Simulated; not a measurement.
# H4O4Pb4Br4, r2SCAN: a self-consistent calculation at fixed positions

Program: an electronic-structure code (development build), plane waves with its own PAW datasets. The cell is strained, with displaced atoms. It was generated, and needn't be a real material.

## Input

Lengths are in Å, energies in eV and positions fractional. Keys for the starting density, mixing and convergence are left out.

```yaml
crystal:
  lattice:
    - [7.337119, -0.034996, -0.108799]
    - [-0.019358, 4.005702, -0.018263]
    - [-0.147523, -0.044769, 9.961063]
  atoms:
    - { symbol: H, position: [0.300963, 0.250495, 0.382678] }
    - { symbol: H, position: [0.204993, 0.743355, 0.882908] }
    - { symbol: H, position: [0.796391, 0.250806, 0.114765] }
    - { symbol: H, position: [0.704187, 0.745492, 0.618293] }
    - { symbol: O, position: [0.377367, 0.252654, 0.458352] }
    - { symbol: O, position: [0.121024, 0.748595, 0.963473] }
    - { symbol: O, position: [0.878253, 0.256787, 0.037303] }
    - { symbol: O, position: [0.622286, 0.75337, 0.534089] }
    - { symbol: Pb, position: [0.190801, 0.248234, 0.08445] }
    - { symbol: Pb, position: [0.310071, 0.752984, 0.58519] }
    - { symbol: Pb, position: [0.692474, 0.256832, 0.412184] }
    - { symbol: Pb, position: [0.811416, 0.738396, 0.917304] }
    - { symbol: Br, position: [0.055771, 0.753795, 0.323879] }
    - { symbol: Br, position: [0.44711, 0.258287, 0.824308] }
    - { symbol: Br, position: [0.553357, 0.757181, 0.17896] }
    - { symbol: Br, position: [0.946579, 0.247887, 0.679804] }
kpoints:
  mp_grid: { grid: [3, 5, 2], shift: [0.5, 0.0, 0.0] }
magnetization:
  spin_polarized: false
scf:
  occupations: { method: fermi_dirac }
  lower_state_search: "off"
hamiltonian:
  pseudopotentials: { kind: paw }
  xc: r2scan
basis:
  ecutwfc: 500
```

## Result

- Free energy: -61200.9991 eV per cell, -3825.0624 eV per atom (its zero depends on the PAW datasets)
- Energy extrapolated to zero smearing: -61200.9991 eV per cell
- Valence electrons: 112
- k-points at the start of the run: 16
- Spin: not polarised

Electrons near each atom are the smooth valence density's integral over a sphere (radii in Å: H 0.66, O 0.95, Pb 1.40, Br 1.40). The spheres may overlap, only waves up to 11 Å⁻¹ are summed, and the values aren't ionic charges.

| Atom | Electrons |
|---|---|
| H 1 | 1.17 |
| H 2 | 0.91 |
| H 3 | 0.99 |
| H 4 | 0.93 |
| O 5 | 5.90 |
| O 6 | 5.83 |
| O 7 | 5.86 |
| O 8 | 5.82 |
| Pb 9 | 11.86 |
| Pb 10 | 11.83 |
| Pb 11 | 11.84 |
| Pb 12 | 11.87 |
| Br 13 | 6.10 |
| Br 14 | 6.10 |
| Br 15 | 6.10 |
| Br 16 | 6.10 |

Long-wave Fourier components of the smooth valence density, as its integral over the cell times exp(-iG·r), in electrons:

| h k l | d, Å | Re | Im |
|---|---|---|---|
| 0 0 1 | 9.957 | 0.30 | -0.59 |
| 1 0 0 | 7.334 | 0.19 | -0.04 |
| 1 0 -1 | 5.991 | 21.3 | -0.23 |
| 1 0 1 | 5.823 | 21.6 | 0.39 |
| 0 0 2 | 4.979 | 27.6 | 0.76 |
| 1 0 -2 | 4.177 | 18.2 | 0.24 |
| 1 0 2 | 4.064 | -17.3 | -0.23 |
| 0 1 0 | 4.005 | -0.96 | -0.03 |
| 0 1 -1 | 3.728 | 9.55 | 0.16 |
| 0 1 1 | 3.704 | -10.9 | -0.64 |
| 2 0 0 | 3.667 | -15.1 | 0.35 |
| 1 -1 0 | 3.530 | -0.25 | -1.00 |
| 1 1 0 | 3.501 | -0.11 | -1.03 |
| 2 0 -1 | 3.475 | 14.8 | -0.29 |

This state isn't known to be the ground state.
